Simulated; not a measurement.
# Cs2S4Ag6, PBE: a self-consistent calculation at fixed positions

Program: an electronic-structure code (development build), plane waves with its own PAW datasets. The cell is strained, with displaced atoms. It was generated, and needn't be a real material.

## Input

Lengths are in Å, energies in eV and positions fractional. Keys for the starting density, mixing and convergence are left out.

```yaml
crystal:
  lattice:
    - [0.020143, 4.359263, -0.017752]
    - [7.913026, -2.141966, 0.004905]
    - [3.441502, 0.050269, -8.262476]
  atoms:
    - { symbol: Cs, position: [0.116051, 0.261653, 0.966035] }
    - { symbol: Cs, position: [0.853336, 0.730556, 0.026131] }
    - { symbol: S, position: [0.188984, 0.378834, 0.309099] }
    - { symbol: S, position: [0.797652, 0.60833, 0.695172] }
    - { symbol: Ag, position: [0.633039, 0.194984, 0.350058] }
    - { symbol: Ag, position: [0.40115, 0.797405, 0.654189] }
    - { symbol: Ag, position: [0.690564, 0.384565, 0.56444] }
    - { symbol: Ag, position: [0.30349, 0.632688, 0.417738] }
    - { symbol: Ag, position: [0.087404, 0.111824, 0.610651] }
    - { symbol: Ag, position: [0.951496, 0.881997, 0.410034] }
    - { symbol: S, position: [0.541185, 0.039253, 0.779112] }
    - { symbol: S, position: [0.482216, 0.954523, 0.227741] }
kpoints:
  mp_grid: { grid: [4, 3, 2], shift: [0.5, 0.5, 0.5] }
magnetization:
  spin_polarized: false
scf:
  occupations: { method: fermi_dirac }
  lower_state_search: "off"
hamiltonian:
  pseudopotentials: { kind: paw }
  xc: pbe
basis:
  ecutwfc: 420
```

## Result

- Free energy: -60497.6434 eV per cell, -5041.4703 eV per atom (its zero depends on the PAW datasets)
- Energy extrapolated to zero smearing: -60497.6423 eV per cell
- Valence electrons: 156
- k-points at the start of the run: 12
- Spin: not polarised

Electrons near each atom are the smooth valence density's integral over a sphere (radii in Å: Cs 1.40, S 1.32, Ag 1.40). The spheres may overlap, only waves up to 11 Å⁻¹ are summed, and the values aren't ionic charges.

| Atom | Electrons |
|---|---|
| Cs 1 | 6.70 |
| Cs 2 | 6.70 |
| S 3 | 5.27 |
| S 4 | 5.29 |
| Ag 5 | 18.08 |
| Ag 6 | 18.06 |
| Ag 7 | 18.04 |
| Ag 8 | 18.08 |
| Ag 9 | 18.03 |
| Ag 10 | 18.04 |
| S 11 | 5.29 |
| S 12 | 5.31 |

Long-wave Fourier components of the smooth valence density, as the integral over the cell of the density times exp(-iG·r), in electrons:

| h k l | d, Å | Re | Im |
|---|---|---|---|
| 0 0 1 | 8.261 | -68.6 | 0.74 |
| 0 1 0 | 7.312 | 13.5 | 1.98 |
| 0 1 1 | 6.965 | -5.85 | 0.01 |
| 0 1 -1 | 4.657 | 1.25 | -2.72 |
| 0 1 2 | 4.392 | -14.2 | 0.02 |
| 1 0 0 | 4.184 | -4.19 | 0.19 |
| 1 -1 0 | 4.171 | -8.31 | -0.35 |
| 0 0 2 | 4.130 | 12.6 | 2.04 |
| 0 2 1 | 3.954 | 2.32 | 0.16 |
| 1 0 1 | 3.924 | 8.38 | -0.10 |
| 1 -1 -1 | 3.886 | 5.66 | -1.43 |
| 0 2 0 | 3.656 | -20.0 | -1.08 |
| 1 -1 1 | 3.579 | 6.84 | 8.29 |
| 1 0 -1 | 3.567 | -0.65 | 1.71 |

This state isn't known to be the ground state.
